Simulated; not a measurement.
# VSe2Na, a composed functional: a self-consistent calculation at fixed positions

Program: an electronic-structure code (development build), plane waves with its own PAW datasets. The cell is a known structure type with other elements put in, then strained and with its atoms displaced. It was generated, and needn't be a real material.

## Input

Lengths are in Å, energies in eV and positions fractional. Keys for the starting density, mixing and convergence are left out.

```yaml
crystal:
  lattice:
    - [1.679388, 2.966422, -0.01111]
    - [-1.726371, 2.993548, -0.026417]
    - [0.047715, -2.032023, 7.224629]
  atoms:
    - { symbol: V, position: [0.020206, 0.998686, 0.013801] }
    - { symbol: Se, position: [0.614604, 0.651314, 0.824019] }
    - { symbol: Na, position: [0.84497, 0.804721, 0.48903] }
    - { symbol: Se, position: [0.398181, 0.411725, 0.211533] }
kpoints:
  mp_grid: { grid: [6, 6, 3], shift: [0.5, 0.5, 0.0] }
magnetization:
  spin_polarized: false
scf:
  occupations: { method: cold, width: 0.1924 }
  lower_state_search: "off"
hamiltonian:
  pseudopotentials: { kind: paw }
  xc: { exchange: { pbe: 0.44, b88: 0.56 }, correlation: vwn5 }
basis:
  ecutwfc: 420
```

## Result

- Free energy: -15469.4402 eV per cell, -3867.3601 eV per atom (its zero depends on the PAW datasets)
- Energy extrapolated to zero smearing: -15469.4368 eV per cell
- Valence electrons: 54
- k-points at the start of the run: 54
- Spin: not polarised

Electrons near each atom are the smooth valence density's integral over a sphere (radii in Å: V 1.40, Se 1.40, Na 1.40). The spheres may overlap, only waves up to 11 Å⁻¹ are summed, and the values aren't ionic charges.

| Atom | Electrons |
|---|---|
| V 1 | 12.63 |
| Se 2 | 15.36 |
| Na 3 | 8.33 |
| Se 4 | 15.37 |

Long-wave Fourier components of the smooth valence density, as its integral over the cell times exp(-iG·r), in electrons:

| h k l | d, Å | Re | Im |
|---|---|---|---|
| 0 0 1 | 7.212 | 13.8 | -2.75 |
| 0 0 2 | 3.606 | -1.89 | 3.49 |
| 1 1 -1 | 2.957 | -7.20 | -3.45 |
| 0 1 0 | 2.944 | -5.03 | 9.46 |
| 1 0 0 | 2.911 | -4.89 | 5.08 |
| 0 1 -1 | 2.881 | 13.9 | -5.96 |
| 1 1 0 | 2.863 | 7.15 | 3.65 |
| 1 0 -1 | 2.833 | 10.9 | -4.99 |
| 1 1 -2 | 2.624 | -10.3 | 6.19 |
| 0 1 1 | 2.593 | -11.0 | -1.20 |
| 1 0 1 | 2.582 | -12.5 | -4.43 |
| 0 1 -2 | 2.469 | 28.7 | 7.20 |
| 1 1 1 | 2.440 | 28.0 | -12.4 |
| 1 0 -2 | 2.428 | 29.4 | 8.23 |

This state isn't known to be the ground state.
